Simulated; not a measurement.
# Pr2O6Co2, PBE: a self-consistent calculation at fixed positions

Program: an electronic-structure code (development build), plane waves with its own PAW datasets. The cell is a known structure type with other elements put in, at an estimated volume. It was generated, and needn't be a real material.

## Input

Lengths are in Å, energies in eV and positions fractional. Keys for the starting density, mixing and convergence are left out.

```yaml
crystal:
  lattice:
    - [2.66050041, 1.53604353, 4.3252332]
    - [-2.66050041, 1.53604353, 4.3252332]
    - [0.0, -3.07207695, 4.3252332]
  atoms:
    - { symbol: Pr, position: [0.25, 0.25, 0.25] }
    - { symbol: Pr, position: [0.75, 0.75, 0.75] }
    - { symbol: O, position: [0.7887, 0.7113, 0.25] }
    - { symbol: O, position: [0.25, 0.7887, 0.7113] }
    - { symbol: O, position: [0.7113, 0.25, 0.7887] }
    - { symbol: O, position: [0.2113, 0.2887, 0.75] }
    - { symbol: O, position: [0.75, 0.2113, 0.2887] }
    - { symbol: O, position: [0.2887, 0.75, 0.2113] }
    - { symbol: Co, position: [0.0, 0.0, 0.0] }
    - { symbol: Co, position: [0.5, 0.5, 0.5] }
kpoints:
  mp_grid: { grid: [4, 4, 4], shift: [0.0, 0.0, 0.0] }
magnetization:
  spin_polarized: true
scf:
  occupations: { method: fermi_dirac }
hamiltonian:
  pseudopotentials: { kind: paw }
  xc: pbe
basis:
  ecutwfc: 420
```

## Result

- Free energy: -27532.7868 eV per cell, -2753.2787 eV per atom (its zero depends on the PAW datasets)
- Energy extrapolated to zero smearing: -27532.5300 eV per cell
- Valence electrons: 96
- k-points at the start of the run: 36 (the crystal's symmetry wasn't imposed)
- Spin: collinear
- Total spin moment of the cell: about 1.6 μB

Electrons near each atom are the smooth valence density's integral over a sphere (radii in Å: Pr 1.40, O 0.95, Co 1.39). The spheres may overlap, only waves up to 11 Å⁻¹ are summed, and the values aren't ionic charges. The spin moments are the program's own, from other spheres that don't overlap.

| Atom | Electrons | Spin moment, μB |
|---|---|---|
| Pr 1 | 10.38 | 1.80 |
| Pr 2 | 10.38 | 1.80 |
| O 3 | 5.72 | -0.05 |
| O 4 | 5.72 | -0.05 |
| O 5 | 5.72 | -0.05 |
| O 6 | 5.72 | -0.05 |
| O 7 | 5.72 | -0.05 |
| O 8 | 5.72 | -0.05 |
| Co 9 | 18.17 | -0.93 |
| Co 10 | 18.17 | -0.93 |

Long-wave Fourier components of the smooth valence density, as the integral over the cell of the density times exp(-iG·r), in electrons:

| h k l | d, Å | Re | Im |
|---|---|---|---|
| 1 1 0 | 3.757 | 22.2 | 0.00 |
| 0 1 1 | 3.757 | 22.2 | 0.00 |
| 1 0 1 | 3.757 | 22.2 | 0.00 |
| 1 -1 0 | 2.660 | 23.9 | 0.00 |
| 0 1 -1 | 2.660 | 23.9 | 0.00 |
| 1 0 -1 | 2.660 | 23.9 | 0.00 |
| 2 1 1 | 2.653 | 24.8 | 0.00 |
| 1 2 1 | 2.653 | 24.8 | 0.00 |
| 1 1 2 | 2.653 | 24.8 | 0.00 |
| 2 1 0 | 2.266 | -6.78 | 0.00 |
| 1 2 0 | 2.266 | 6.78 | 0.00 |
| 2 0 1 | 2.266 | 6.78 | 0.00 |
| 0 2 1 | 2.266 | -6.77 | 0.00 |
| 0 1 2 | 2.266 | 6.77 | 0.00 |

This state isn't known to be the ground state. An open f shell has many self-consistent states, and a run often ends in a higher one.
